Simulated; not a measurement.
# Y2V2O8, PBEsol: a self-consistent calculation at fixed positions

Program: an electronic-structure code (development build), plane waves with its own PAW datasets. The cell is a known structure type with other elements put in, at an estimated volume. It was generated, and needn't be a real material.

## Input

Lengths are in Å, energies in eV and positions fractional. Keys for the starting density, mixing and convergence are left out.

```yaml
crystal:
  lattice:
    - [-3.56741225, 3.56741225, 3.18750043]
    - [3.56741225, -3.56741225, 3.18750043]
    - [3.56741225, 3.56741225, -3.18750043]
  atoms:
    - { symbol: "Y", position: [0.875, 0.125, 0.75] }
    - { symbol: "Y", position: [0.125, 0.875, 0.25] }
    - { symbol: V, position: [0.625, 0.375, 0.25] }
    - { symbol: V, position: [0.375, 0.625, 0.75] }
    - { symbol: O, position: [0.6467, 0.2088, 0.4379] }
    - { symbol: O, position: [0.2088, 0.2709, 0.5621] }
    - { symbol: O, position: [0.2709, 0.2088, 0.0621] }
    - { symbol: O, position: [0.2088, 0.6467, 0.9379] }
    - { symbol: O, position: [0.3533, 0.7912, 0.5621] }
    - { symbol: O, position: [0.7912, 0.3533, 0.0621] }
    - { symbol: O, position: [0.7291, 0.7912, 0.9379] }
    - { symbol: O, position: [0.7912, 0.7291, 0.4379] }
kpoints:
  mp_grid: { grid: [4, 4, 4], shift: [0.5, 0.5, 0.5] }
magnetization:
  spin_polarized: false
scf:
  occupations: { method: fermi_dirac }
  lower_state_search: "off"
hamiltonian:
  pseudopotentials: { kind: paw }
  xc: pbesol
basis:
  ecutwfc: 420
```

## Result

- Free energy: -17863.9838 eV per cell, -1488.6653 eV per atom (its zero depends on the PAW datasets)
- Energy extrapolated to zero smearing: -17863.9838 eV per cell
- Valence electrons: 96
- k-points at the start of the run: 11
- Spin: not polarised

Electrons near each atom are the smooth valence density's integral over a sphere (radii in Å: Y 1.40, V 1.40, O 0.95). The spheres may overlap, only waves up to 11 Å⁻¹ are summed, and the values aren't ionic charges.

| Atom | Electrons |
|---|---|
| Y 1 | 8.87 |
| Y 2 | 8.87 |
| V 3 | 14.89 |
| V 4 | 14.89 |
| O 5 | 5.72 |
| O 6 | 5.72 |
| O 7 | 5.72 |
| O 8 | 5.72 |
| O 9 | 5.72 |
| O 10 | 5.72 |
| O 11 | 5.72 |
| O 12 | 5.72 |

Long-wave Fourier components of the smooth valence density, as its integral over the cell times exp(-iG·r), in electrons:

| h k l | d, Å | Re | Im |
|---|---|---|---|
| 1 0 -1 | 4.754 | -6.28 | 0.00 |
| 0 1 0 | 4.754 | -6.28 | 0.00 |
| 0 1 -1 | 4.754 | 6.28 | 0.00 |
| 1 0 0 | 4.754 | -6.28 | 0.00 |
| 1 -1 1 | 3.567 | -36.2 | 0.00 |
| 1 -1 -1 | 3.567 | 36.2 | 0.00 |
| 0 1 1 | 2.853 | -13.7 | 0.00 |
| 0 1 -2 | 2.853 | 13.7 | 0.00 |
| 1 0 1 | 2.853 | 13.7 | 0.00 |
| 1 0 -2 | 2.853 | 13.7 | 0.00 |
| 1 -2 0 | 2.853 | 13.7 | 0.00 |
| 1 -2 1 | 2.853 | 13.7 | 0.00 |
| 2 -1 0 | 2.853 | 13.7 | 0.00 |
| 2 -1 -1 | 2.853 | -13.7 | 0.00 |

This state isn't known to be the ground state.
